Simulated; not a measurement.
# CdO, r2SCAN: a self-consistent calculation at fixed positions

Program: an electronic-structure code (development build), plane waves with its own PAW datasets. The cell matches entry 1011096 of the Crystallography Open Database, at 0.995 times its volume per atom.

## Input

Lengths are in Å, energies in eV and positions fractional. Keys for the starting density, mixing and convergence are left out.

```yaml
crystal:
  lattice:
    - [0.0, 2.35882188, 2.35882188]
    - [2.35882188, 0.0, 2.35882188]
    - [2.35882188, 2.35882188, 0.0]
  atoms:
    - { symbol: Cd, position: [0.0, 0.0, 0.0] }
    - { symbol: O, position: [0.5, 0.5, 0.5] }
kpoints:
  mp_grid: { grid: [7, 7, 7], shift: [0.0, 0.0, 0.0] }
magnetization:
  spin_polarized: false
scf:
  occupations: { method: fermi_dirac }
  lower_state_search: "off"
hamiltonian:
  pseudopotentials: { kind: paw }
  xc: r2scan
basis:
  ecutwfc: 500
```

## Result

- Free energy: -8836.6774 eV per cell, -4418.3387 eV per atom (its zero depends on the PAW datasets)
- Energy extrapolated to zero smearing: -8836.6759 eV per cell
- Valence electrons: 26
- k-points at the start of the run: 20
- Spin: not polarised

Electrons near each atom are the smooth valence density's integral over a sphere (radii in Å: Cd 1.40, O 0.95). The spheres may overlap, only waves up to 11 Å⁻¹ are summed, and the values aren't ionic charges.

| Atom | Electrons |
|---|---|
| Cd 1 | 18.67 |
| O 2 | 5.63 |

Long-wave Fourier components of the smooth valence density, as its integral over the cell times exp(-iG·r), in electrons:

| h k l | d, Å | Re | Im |
|---|---|---|---|
| 0 0 1 | 2.724 | 8.37 | 0.00 |
| 0 1 0 | 2.724 | 8.37 | 0.00 |
| 1 0 0 | 2.724 | 8.37 | 0.00 |
| 1 1 1 | 2.724 | 8.37 | 0.00 |
| 0 1 1 | 2.359 | 14.9 | 0.00 |
| 1 0 1 | 2.359 | 14.9 | 0.00 |
| 1 1 0 | 2.359 | 14.9 | 0.00 |
| 1 2 1 | 1.668 | 9.39 | 0.00 |
| 2 1 1 | 1.668 | 9.39 | 0.00 |
| 0 1 -1 | 1.668 | 9.39 | 0.00 |
| 1 0 -1 | 1.668 | 9.39 | 0.00 |
| 1 1 2 | 1.668 | 9.39 | 0.00 |
| 1 -1 0 | 1.668 | 9.39 | 0.00 |
| 0 1 2 | 1.422 | 3.77 | 0.00 |

This state isn't known to be the ground state.
